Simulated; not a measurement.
# BiN2Th2, r2SCAN0: a self-consistent calculation at fixed positions

Program: an electronic-structure code (development build), plane waves with its own PAW datasets. The cell is strained, with displaced atoms. It was generated, and needn't be a real material.

## Input

Lengths are in Å, energies in eV and positions fractional. Keys for the starting density, mixing and convergence are left out.

```yaml
crystal:
  lattice:
    - [0.01474, 4.028313, -0.015443]
    - [4.125584, 0.01474, 0.016211]
    - [2.04307, 2.047334, -6.842928]
  atoms:
    - { symbol: Bi, position: [0.99856, 0.995706, 0.000799] }
    - { symbol: "N", position: [0.266449, 0.746551, 0.498881] }
    - { symbol: "N", position: [0.758572, 0.26356, 0.494312] }
    - { symbol: Th, position: [0.349908, 0.340858, 0.308909] }
    - { symbol: Th, position: [0.656736, 0.649839, 0.689316] }
kpoints:
  mp_grid: { grid: [3, 3, 2], shift: [0, 0, 0] }
magnetization:
  spin_polarized: false
scf:
  occupations: { method: fermi_dirac }
hamiltonian:
  pseudopotentials: { kind: paw }
  xc: r2scan0
basis:
  ecutwfc: 500
```

## Result

The hybrid ran on the mesh above. Its free energy and density were then corrected to a 5×5×3 mesh, by adding the change that an r2SCAN run showed between the two meshes.

- Free energy: -39667.8677 eV per cell, -7933.5735 eV per atom (its zero depends on the PAW datasets)
- Valence electrons: 49
- k-points at the start of the run: 10
- Spin: not polarised

Electrons near each atom are the smooth valence density's integral over a sphere (radii in Å: Bi 1.40, N 1.02, Th 1.40). The spheres may overlap, only waves up to 11 Å⁻¹ are summed, and the values aren't ionic charges.

| Atom | Electrons |
|---|---|
| Bi 1 | 12.97 |
| N 2 | 4.94 |
| N 3 | 4.94 |
| Th 4 | 8.53 |
| Th 5 | 8.51 |

Long-wave Fourier components of the smooth valence density, as the integral over the cell of the density times exp(-iG·r), in electrons:

| h k l | d, Å | Re | Im |
|---|---|---|---|
| 0 0 1 | 6.843 | -3.47 | -0.32 |
| 0 1 0 | 3.958 | 3.10 | 0.09 |
| 0 1 1 | 3.941 | 3.94 | 0.00 |
| 1 0 1 | 3.872 | 4.07 | 0.13 |
| 1 0 0 | 3.856 | 3.36 | 0.24 |
| 0 0 2 | 3.421 | 9.84 | 0.17 |
| 0 1 -1 | 3.072 | 16.4 | 0.41 |
| 0 1 2 | 3.048 | 15.5 | 0.45 |
| 1 0 2 | 3.031 | 15.2 | -0.06 |
| 1 0 -1 | 3.008 | 15.5 | -0.10 |
| 1 1 1 | 2.893 | 7.76 | 0.96 |
| 1 -1 0 | 2.872 | 7.61 | -0.16 |
| 1 1 0 | 2.664 | 11.1 | -0.48 |
| 1 1 2 | 2.664 | 11.0 | -0.31 |

This state isn't known to be the ground state.
